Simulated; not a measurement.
# MgPd, PBE: a self-consistent calculation at fixed positions

Program: an electronic-structure code (development build), plane waves with its own PAW datasets. The cell matches entry 1522945 of the Crystallography Open Database, at 1.064 times its volume per atom.

## Input

Lengths are in Å, energies in eV and positions fractional. Keys for the starting density, mixing and convergence are left out.

```yaml
crystal:
  lattice:
    - [3.184857, 0.0, 0.0]
    - [0.0, 3.184857, 0.0]
    - [0.0, 0.0, 3.184857]
  atoms:
    - { symbol: Mg, position: [0.0, 0.0, 0.0] }
    - { symbol: Pd, position: [0.5, 0.5, 0.5] }
kpoints:
  mp_grid: { grid: [6, 6, 6], shift: [0.0, 0.0, 0.0] }
magnetization:
  spin_polarized: false
scf:
  occupations: { method: fermi_dirac }
  lower_state_search: "off"
hamiltonian:
  pseudopotentials: { kind: paw }
  xc: pbe
basis:
  ecutwfc: 420
```

## Result

- Free energy: -8898.0806 eV per cell, -4449.0403 eV per atom (its zero depends on the PAW datasets)
- Energy extrapolated to zero smearing: -8898.0580 eV per cell
- Valence electrons: 28
- k-points at the start of the run: 20
- Spin: not polarised

Electrons near each atom are the smooth valence density's integral over a sphere (radii in Å: Mg 1.40, Pd 1.40). The spheres may overlap, only waves up to 11 Å⁻¹ are summed, and the values aren't ionic charges.

| Atom | Electrons |
|---|---|
| Mg 1 | 9.19 |
| Pd 2 | 17.30 |

Long-wave Fourier components of the smooth valence density, as its integral over the cell times exp(-iG·r), in electrons:

| h k l | d, Å | Re | Im |
|---|---|---|---|
| 0 0 1 | 3.185 | -4.91 | 0.00 |
| 0 1 0 | 3.185 | -4.91 | 0.00 |
| 1 0 0 | 3.185 | -4.91 | 0.00 |
| 0 1 1 | 2.252 | 14.9 | 0.00 |
| 0 1 -1 | 2.252 | 14.9 | 0.00 |
| 1 0 1 | 2.252 | 14.9 | 0.00 |
| 1 0 -1 | 2.252 | 14.9 | 0.00 |
| 1 1 0 | 2.252 | 14.9 | 0.00 |
| 1 -1 0 | 2.252 | 14.9 | 0.00 |
| 1 1 1 | 1.839 | -1.01 | 0.00 |
| 1 1 -1 | 1.839 | -1.01 | 0.00 |
| 1 -1 1 | 1.839 | -1.01 | 0.00 |
| 1 -1 -1 | 1.839 | -1.01 | 0.00 |
| 0 0 2 | 1.592 | 9.73 | 0.00 |

This state isn't known to be the ground state.
